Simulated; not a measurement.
# Y2Mn2O6, PBE +U: a self-consistent calculation at fixed positions

Program: an electronic-structure code (development build), plane waves with its own PAW datasets. The cell is strained, with displaced atoms. It was generated, and needn't be a real material.

## Input

Lengths are in Å, energies in eV and positions fractional. Keys for the starting density, mixing and convergence are left out.

```yaml
crystal:
  lattice:
    - [1.792721, 3.027404, -0.02027]
    - [-3.60549, 0.011569, 0.022528]
    - [-0.070459, -0.032525, 11.185135]
  atoms:
    - { symbol: "Y", position: [0.022877, 0.004038, 0.999576], spin: 0.0 }
    - { symbol: "Y", position: [0.993877, 0.990313, 0.498526], spin: 0.0 }
    - { symbol: Mn, position: [0.658335, 0.335086, 0.252967], spin: 4.5 }
    - { symbol: Mn, position: [0.34718, 0.677052, 0.748093], spin: 4.5 }
    - { symbol: O, position: [0.98328, 0.990169, 0.24582], spin: 0.0 }
    - { symbol: O, position: [0.006475, 0.999802, 0.748669], spin: 0.0 }
    - { symbol: O, position: [0.652437, 0.342585, 0.081673], spin: 0.0 }
    - { symbol: O, position: [0.35394, 0.700855, 0.587224], spin: 0.0 }
    - { symbol: O, position: [0.644775, 0.332751, 0.413073], spin: 0.0 }
    - { symbol: O, position: [0.340763, 0.678689, 0.912166], spin: 0.0 }
kpoints:
  mp_grid: { grid: [6, 6, 2], shift: [0.5, 0.5, 0.5] }
magnetization:
  spin_polarized: true
scf:
  occupations: { method: fermi_dirac, width: 0.018 }
hamiltonian:
  pseudopotentials: { kind: paw }
  xc: pbe
  hubbard:
    projectors: all-electron-ortho-atomic
    sites: [{ species: Mn, l: d, u_eff: 6.67 }]
basis:
  ecutwfc: 420
```

## Result

- Free energy: -18905.3427 eV per cell, -1890.5343 eV per atom (its zero depends on the PAW datasets)
- Energy extrapolated to zero smearing: -18905.3425 eV per cell
- Valence electrons: 88
- k-points at the start of the run: 36
- Spin: collinear
- Total spin moment of the cell: about 8.0 μB

Electrons near each atom are the smooth valence density's integral over a sphere (radii in Å: Y 1.40, Mn 1.40, O 0.95). The spheres may overlap, only waves up to 11 Å⁻¹ are summed, and the values aren't ionic charges. The spin moments are the program's own, from other spheres that don't overlap.

| Atom | Electrons | Spin moment, μB |
|---|---|---|
| Y 1 | 9.13 | 0.01 |
| Y 2 | 9.10 | 0.01 |
| Mn 3 | 15.04 | 3.35 |
| Mn 4 | 15.19 | 3.33 |
| O 5 | 5.68 | -0.09 |
| O 6 | 5.68 | -0.08 |
| O 7 | 5.80 | -0.06 |
| O 8 | 5.84 | -0.03 |
| O 9 | 5.84 | -0.04 |
| O 10 | 5.81 | -0.05 |

Long-wave Fourier components of the smooth valence density, as its integral over the cell times exp(-iG·r), in electrons:

| h k l | d, Å | Re | Im |
|---|---|---|---|
| 0 0 1 | 11.184 | -0.22 | 0.16 |
| 0 0 2 | 5.592 | -9.76 | 0.18 |
| 0 0 3 | 3.728 | 1.24 | -0.17 |
| 0 1 0 | 3.108 | 2.07 | 1.57 |
| 1 -1 0 | 3.090 | 2.00 | -1.81 |
| 1 0 0 | 3.033 | -2.45 | -0.20 |
| 0 1 1 | 3.001 | -26.6 | 0.78 |
| 1 -1 -1 | 2.989 | 26.4 | 0.90 |
| 0 1 -1 | 2.989 | 25.5 | -1.86 |
| 1 -1 1 | 2.968 | -25.5 | -1.71 |
| 1 0 -1 | 2.932 | -24.3 | -0.70 |
| 1 0 1 | 2.923 | 25.4 | -1.26 |
| 0 0 4 | 2.796 | 28.2 | 0.23 |
| 0 1 2 | 2.726 | 7.45 | -1.04 |

This state isn't known to be the ground state.
